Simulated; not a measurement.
# Na2Tb2, PBE: a self-consistent calculation at fixed positions

Program: an electronic-structure code (development build), plane waves with its own PAW datasets. The cell is a known structure type with other elements put in, at an estimated volume. It was generated, and needn't be a real material.

## Input

Lengths are in Å, energies in eV and positions fractional. Keys for the starting density, mixing and convergence are left out.

```yaml
crystal:
  lattice:
    - [0.0, 5.87588855, 5.87588855]
    - [2.93794428, 0.0, 2.93794428]
    - [2.93794428, 2.93794428, 0.0]
  atoms:
    - { symbol: Na, position: [0.0, 0.0, 0.0] }
    - { symbol: Na, position: [0.5, 0.0, 0.0] }
    - { symbol: Tb, position: [0.25, 0.5, 0.5], spin: 6.0 }
    - { symbol: Tb, position: [0.75, 0.5, 0.5], spin: -6.0 }
kpoints:
  mp_grid: { grid: [3, 5, 5], shift: [0.0, 0.5, 0.5] }
magnetization:
  spin_polarized: true
scf:
  occupations: { method: fermi_dirac }
hamiltonian:
  pseudopotentials: { kind: paw }
  xc: pbe
basis:
  ecutwfc: 420
```

## Result

- Free energy: -22856.5632 eV per cell, -5714.1408 eV per atom (its zero depends on the PAW datasets)
- Energy extrapolated to zero smearing: -22856.3514 eV per cell
- Valence electrons: 56
- k-points at the start of the run: 24
- Spin: collinear
- Total spin moment of the cell: about 0.0 μB

Electrons near each atom are the smooth valence density's integral over a sphere (radii in Å: Na 1.40, Tb 1.40). The spheres may overlap, only waves up to 11 Å⁻¹ are summed, and the values aren't ionic charges. The spin moments are the program's own, from other spheres that don't overlap.

| Atom | Electrons | Spin moment, μB |
|---|---|---|
| Na 1 | 8.62 | 0.00 |
| Na 2 | 8.62 | 0.00 |
| Tb 3 | 16.77 | 5.89 |
| Tb 4 | 16.77 | -5.89 |

Long-wave Fourier components of the smooth valence density, as its integral over the cell times exp(-iG·r), in electrons:

| h k l | d, Å | Re | Im |
|---|---|---|---|
| 2 1 1 | 3.392 | -11.2 | 0.00 |
| 0 0 1 | 3.392 | -11.2 | 0.00 |
| 0 1 0 | 3.392 | -11.2 | 0.00 |
| 2 0 0 | 3.392 | -11.2 | 0.00 |
| 2 0 1 | 2.938 | 35.6 | 0.00 |
| 2 1 0 | 2.938 | 35.6 | 0.00 |
| 0 1 1 | 2.938 | 35.6 | 0.00 |
| 2 1 2 | 2.077 | 27.2 | 0.00 |
| 0 1 -1 | 2.077 | 27.2 | 0.00 |
| 2 2 1 | 2.077 | 27.2 | 0.00 |
| 4 1 1 | 2.077 | 27.2 | 0.00 |
| 2 0 -1 | 2.077 | 27.2 | 0.00 |
| 2 -1 0 | 2.077 | 27.2 | 0.00 |
| 2 0 2 | 1.772 | -3.27 | 0.00 |

This state isn't known to be the ground state. An open f shell has many self-consistent states, and a run often ends in a higher one.
